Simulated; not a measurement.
# TeZr, r2SCAN: a self-consistent calculation at fixed positions

Program: an electronic-structure code (development build), plane waves with its own PAW datasets. The cell is a known structure type with other elements put in, at an estimated volume. It was generated, and needn't be a real material.

## Input

Lengths are in Å, energies in eV and positions fractional. Keys for the starting density, mixing and convergence are left out.

```yaml
crystal:
  lattice:
    - [0.0, 2.727874, 2.727874]
    - [2.727874, 0.0, 2.727874]
    - [2.727874, 2.727874, 0.0]
  atoms:
    - { symbol: Te, position: [0.5, 0.5, 0.5] }
    - { symbol: Zr, position: [0.0, 0.0, 0.0] }
kpoints:
  mp_grid: { grid: [6, 6, 6], shift: [0.0, 0.0, 0.0] }
magnetization:
  spin_polarized: false
scf:
  occupations: { method: fermi_dirac }
  lower_state_search: "off"
hamiltonian:
  pseudopotentials: { kind: paw }
  xc: r2scan
basis:
  ecutwfc: 500
```

## Result

- Free energy: -11190.2528 eV per cell, -5595.1264 eV per atom (its zero depends on the PAW datasets)
- Energy extrapolated to zero smearing: -11190.2179 eV per cell
- Valence electrons: 28
- k-points at the start of the run: 16
- Spin: not polarised

Electrons near each atom are the smooth valence density's integral over a sphere (radii in Å: Te 1.40, Zr 1.40). The spheres may overlap, only waves up to 11 Å⁻¹ are summed, and the values aren't ionic charges.

| Atom | Electrons |
|---|---|
| Te 1 | 14.65 |
| Zr 2 | 10.41 |

Long-wave Fourier components of the smooth valence density, as the integral over the cell of the density times exp(-iG·r), in electrons:

| h k l | d, Å | Re | Im |
|---|---|---|---|
| 0 0 1 | 3.150 | -3.52 | 0.00 |
| 0 1 0 | 3.150 | -3.52 | 0.00 |
| 1 0 0 | 3.150 | -3.52 | 0.00 |
| 1 1 1 | 3.150 | -3.52 | 0.00 |
| 0 1 1 | 2.728 | 13.9 | 0.00 |
| 1 0 1 | 2.728 | 13.9 | 0.00 |
| 1 1 0 | 2.728 | 13.9 | 0.00 |
| 0 1 -1 | 1.929 | 8.60 | 0.00 |
| 1 0 -1 | 1.929 | 8.60 | 0.00 |
| 1 1 2 | 1.929 | 8.60 | 0.00 |
| 1 2 1 | 1.929 | 8.60 | 0.00 |
| 1 -1 0 | 1.929 | 8.60 | 0.00 |
| 2 1 1 | 1.929 | 8.60 | 0.00 |
| 0 1 2 | 1.645 | -2.49 | 0.00 |

This state isn't known to be the ground state.
